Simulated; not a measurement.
# O9Be4Te3K4F8, PBE: a self-consistent calculation at fixed positions

Program: an electronic-structure code (development build), plane waves with its own PAW datasets. The cell is a stack of two films. It was generated, and needn't be a real material.

## Input

Lengths are in Å, energies in eV and positions fractional. Keys for the starting density, mixing and convergence are left out.

```yaml
crystal:
  lattice:
    - [7.523725, 0.003295, -0.006578]
    - [0.002566, 5.913765, 0.001041]
    - [-0.008196, 0.001665, 9.435322]
  atoms:
    - { symbol: O, position: [0.994239, 0.94368, 0.185426] }
    - { symbol: O, position: [0.499814, 0.452767, 0.208427] }
    - { symbol: O, position: [0.756973, 0.690419, 0.060922] }
    - { symbol: O, position: [0.998663, 0.435435, 0.189431] }
    - { symbol: O, position: [0.247066, 0.702387, 0.050847] }
    - { symbol: O, position: [0.255898, 0.204498, 0.054] }
    - { symbol: O, position: [0.759475, 0.20348, 0.071403] }
    - { symbol: Be, position: [0.878133, 0.703658, 0.193727] }
    - { symbol: Be, position: [0.885047, 0.20365, 0.16835] }
    - { symbol: Be, position: [0.13479, 0.960521, 0.053789] }
    - { symbol: Be, position: [0.618714, 0.428378, 0.052646] }
    - { symbol: Te, position: [0.258955, 0.462954, 0.202058] }
    - { symbol: K, position: [0.229192, 0.774154, 0.697068] }
    - { symbol: K, position: [0.486158, 0.258158, 0.592119] }
    - { symbol: F, position: [0.624852, 0.571435, 0.754206] }
    - { symbol: F, position: [0.093766, 0.058219, 0.539911] }
    - { symbol: F, position: [0.268568, 0.484034, 0.898497] }
    - { symbol: F, position: [0.45436, 0.977746, 0.394861] }
    - { symbol: F, position: [0.0969, 0.468649, 0.540216] }
    - { symbol: F, position: [0.63537, 0.981973, 0.756468] }
    - { symbol: F, position: [0.443671, 0.559043, 0.392566] }
    - { symbol: F, position: [0.275332, 0.06522, 0.890099] }
    - { symbol: O, position: [0.907106, 0.780641, 0.833329] }
    - { symbol: O, position: [0.820547, 0.265742, 0.459886] }
    - { symbol: K, position: [0.777966, 0.791908, 0.482717] }
    - { symbol: K, position: [0.963038, 0.275829, 0.826105] }
    - { symbol: Te, position: [0.697347, 0.765474, 0.912881] }
    - { symbol: Te, position: [0.027005, 0.289813, 0.389247] }
kpoints:
  mp_grid: { grid: [3, 3, 2], shift: [0.5, 0.0, 0.0] }
magnetization:
  spin_polarized: false
scf:
  occupations: { method: fermi_dirac }
  lower_state_search: "off"
hamiltonian:
  pseudopotentials: { kind: paw }
  xc: pbe
basis:
  ecutwfc: 420
```

## Result

- Free energy: -39024.5219 eV per cell, -1393.7329 eV per atom (its zero depends on the PAW datasets)
- Energy extrapolated to zero smearing: -39024.3932 eV per cell
- Valence electrons: 202
- k-points at the start of the run: 10
- Spin: not polarised

Electrons near each atom are the smooth valence density's integral over a sphere (radii in Å: O 0.95, Be 1.31, Te 1.40, K 1.40, F 0.96). The spheres may overlap, only waves up to 11 Å⁻¹ are summed, and the values aren't ionic charges.

| Atom | Electrons |
|---|---|
| O 1 | 5.76 |
| O 2 | 5.77 |
| O 3 | 6.31 |
| O 4 | 5.90 |
| O 5 | 5.57 |
| O 6 | 5.59 |
| O 7 | 5.85 |
| Be 8 | 3.26 |
| Be 9 | 5.13 |
| Be 10 | 3.14 |
| Be 11 | 2.60 |
| Te 12 | 14.84 |
| K 13 | 7.88 |
| K 14 | 7.88 |
| F 15 | 6.74 |
| F 16 | 6.73 |
| F 17 | 6.59 |
| F 18 | 6.60 |
| F 19 | 6.79 |
| F 20 | 6.74 |
| F 21 | 6.63 |
| F 22 | 6.64 |
| O 23 | 5.80 |
| O 24 | 5.81 |
| K 25 | 7.81 |
| K 26 | 7.84 |
| Te 27 | 16.37 |
| Te 28 | 15.34 |

Long-wave Fourier components of the smooth valence density, as its integral over the cell times exp(-iG·r), in electrons:

| h k l | d, Å | Re | Im |
|---|---|---|---|
| 0 0 1 | 9.435 | 8.52 | -5.59 |
| 1 0 0 | 7.524 | 13.2 | -7.15 |
| 0 1 0 | 5.914 | -18.0 | -5.54 |
| 1 0 -1 | 5.888 | 11.1 | 12.2 |
| 1 0 1 | 5.878 | -19.5 | -6.97 |
| 0 1 1 | 5.012 | -23.9 | 38.6 |
| 0 1 -1 | 5.010 | 16.3 | -1.48 |
| 0 0 2 | 4.718 | 7.91 | 11.8 |
| 1 1 0 | 4.651 | -15.7 | -2.73 |
| 1 -1 0 | 4.647 | 21.9 | 31.2 |
| 1 1 -1 | 4.173 | -10.3 | 16.4 |
| 1 -1 -1 | 4.171 | -1.04 | -3.94 |
| 1 1 1 | 4.171 | -1.62 | 0.38 |
| 1 -1 1 | 4.167 | 30.5 | -4.31 |

This state isn't known to be the ground state.
